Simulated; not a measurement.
# PrPt3, PBE: a self-consistent calculation at fixed positions

Program: an electronic-structure code (development build), plane waves with its own PAW datasets. The cell is a known structure type with other elements put in, then strained and with its atoms displaced. It was generated, and needn't be a real material.

## Input

Lengths are in Å, energies in eV and positions fractional. Keys for the starting density, mixing and convergence are left out.

```yaml
crystal:
  lattice:
    - [4.047317, 0.000332, -0.000948]
    - [0.000332, 4.045956, -0.000864]
    - [-0.000948, -0.000864, 4.04784]
  atoms:
    - { symbol: Pr, position: [0.980963, 0.033906, 0.013828] }
    - { symbol: Pt, position: [0.004846, 0.510818, 0.460987] }
    - { symbol: Pt, position: [0.544553, 0.935288, 0.517062] }
    - { symbol: Pt, position: [0.491086, 0.458817, 0.970914] }
kpoints:
  mp_grid: { grid: [5, 5, 5], shift: [0.0, 0.0, 0.0] }
magnetization:
  spin_polarized: true
scf:
  occupations: { method: fermi_dirac }
hamiltonian:
  pseudopotentials: { kind: paw }
  xc: pbe
basis:
  ecutwfc: 420
```

## Result

- Free energy: -44505.7908 eV per cell, -11126.4477 eV per atom (its zero depends on the PAW datasets)
- Energy extrapolated to zero smearing: -44505.6774 eV per cell
- Valence electrons: 67
- k-points at the start of the run: 63
- Spin: collinear
- Total spin moment of the cell: about 1.5 μB

Electrons near each atom are the smooth valence density's integral over a sphere (radii in Å: Pr 1.40, Pt 1.40). The spheres may overlap, only waves up to 11 Å⁻¹ are summed, and the values aren't ionic charges. The spin moments are the program's own, from other spheres that don't overlap.

| Atom | Electrons | Spin moment, μB |
|---|---|---|
| Pr 1 | 10.95 | 1.51 |
| Pt 2 | 17.22 | -0.05 |
| Pt 3 | 17.23 | -0.05 |
| Pt 4 | 17.20 | -0.05 |

Long-wave Fourier components of the smooth valence density, as its integral over the cell times exp(-iG·r), in electrons:

| h k l | d, Å | Re | Im |
|---|---|---|---|
| 0 0 1 | 4.048 | -5.30 | -0.09 |
| 1 0 0 | 4.047 | -5.04 | 3.54 |
| 0 1 0 | 4.046 | -6.31 | 1.08 |
| 1 0 -1 | 2.863 | -4.96 | 3.44 |
| 0 1 -1 | 2.862 | -4.36 | -9.79 |
| 1 1 0 | 2.862 | -5.58 | 2.49 |
| 1 0 1 | 2.861 | -5.42 | -8.45 |
| 1 -1 0 | 2.861 | -3.31 | 5.83 |
| 0 1 1 | 2.861 | -4.11 | -7.22 |
| 1 1 -1 | 2.337 | 27.2 | 0.19 |
| 1 -1 -1 | 2.337 | 25.5 | -7.79 |
| 1 -1 1 | 2.336 | 25.0 | -2.84 |
| 1 1 1 | 2.336 | 26.8 | 4.60 |
| 0 0 2 | 2.024 | 20.5 | 3.61 |

This state isn't known to be the ground state. An open f shell has many self-consistent states, and a run often ends in a higher one.
